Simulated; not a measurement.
# In2Bi2, a composed functional: a self-consistent calculation at fixed positions

Program: an electronic-structure code (development build), plane waves with its own PAW datasets. The cell matches entry 1527695 of the Crystallography Open Database, at 0.960 times its volume per atom.

## Input

Lengths are in Å, energies in eV and positions fractional. Keys for the starting density, mixing and convergence are left out.

```yaml
crystal:
  lattice:
    - [4.89254892, 0.0, 0.0]
    - [0.0, 4.89254892, 0.0]
    - [0.0, 0.0, 4.77484518]
  atoms:
    - { symbol: In, position: [0.0, 0.0, 0.0] }
    - { symbol: In, position: [0.5, 0.5, 0.0] }
    - { symbol: Bi, position: [0.0, 0.5, 0.3918] }
    - { symbol: Bi, position: [0.5, 0.0, 0.6082] }
kpoints:
  mp_grid: { grid: [4, 4, 4], shift: [0.5, 0.5, 0.0] }
magnetization:
  spin_polarized: false
scf:
  occupations: { method: fermi_dirac }
  lower_state_search: "off"
hamiltonian:
  pseudopotentials: { kind: paw }
  xc:
    exchange: { pbe: { weight: 1.0, kappa: 0.996, mu: 0.1917 } }
    correlation: pbesol
basis:
  ecutwfc: 420
```

## Result

- Free energy: -35911.8083 eV per cell, -8977.9521 eV per atom (its zero depends on the PAW datasets)
- Energy extrapolated to zero smearing: -35911.7856 eV per cell
- Valence electrons: 56
- k-points at the start of the run: 9
- Spin: not polarised

Electrons near each atom are the smooth valence density's integral over a sphere (radii in Å: In 1.40, Bi 1.40). The spheres may overlap, only waves up to 11 Å⁻¹ are summed, and the values aren't ionic charges.

| Atom | Electrons |
|---|---|
| In 1 | 11.42 |
| In 2 | 11.42 |
| Bi 3 | 12.85 |
| Bi 4 | 12.85 |

Long-wave Fourier components of the smooth valence density, as its integral over the cell times exp(-iG·r), in electrons:

| h k l | d, Å | Re | Im |
|---|---|---|---|
| 0 0 1 | 4.775 | 2.75 | 0.00 |
| 1 1 0 | 3.460 | -1.25 | 0.00 |
| 1 -1 0 | 3.460 | -1.25 | 0.00 |
| 0 1 1 | 3.417 | 0.00 | 11.3 |
| 0 1 -1 | 3.417 | 0.00 | -11.3 |
| 1 0 1 | 3.417 | 0.00 | -11.3 |
| 1 0 -1 | 3.417 | 0.00 | 11.3 |
| 1 1 1 | 2.801 | 25.5 | 0.00 |
| 1 1 -1 | 2.801 | 25.5 | 0.00 |
| 1 -1 1 | 2.801 | 25.5 | 0.00 |
| 1 -1 -1 | 2.801 | 25.5 | 0.00 |
| 0 2 0 | 2.446 | 24.5 | 0.00 |
| 2 0 0 | 2.446 | 24.5 | 0.00 |
| 0 0 2 | 2.387 | 14.4 | 0.00 |

This state isn't known to be the ground state.
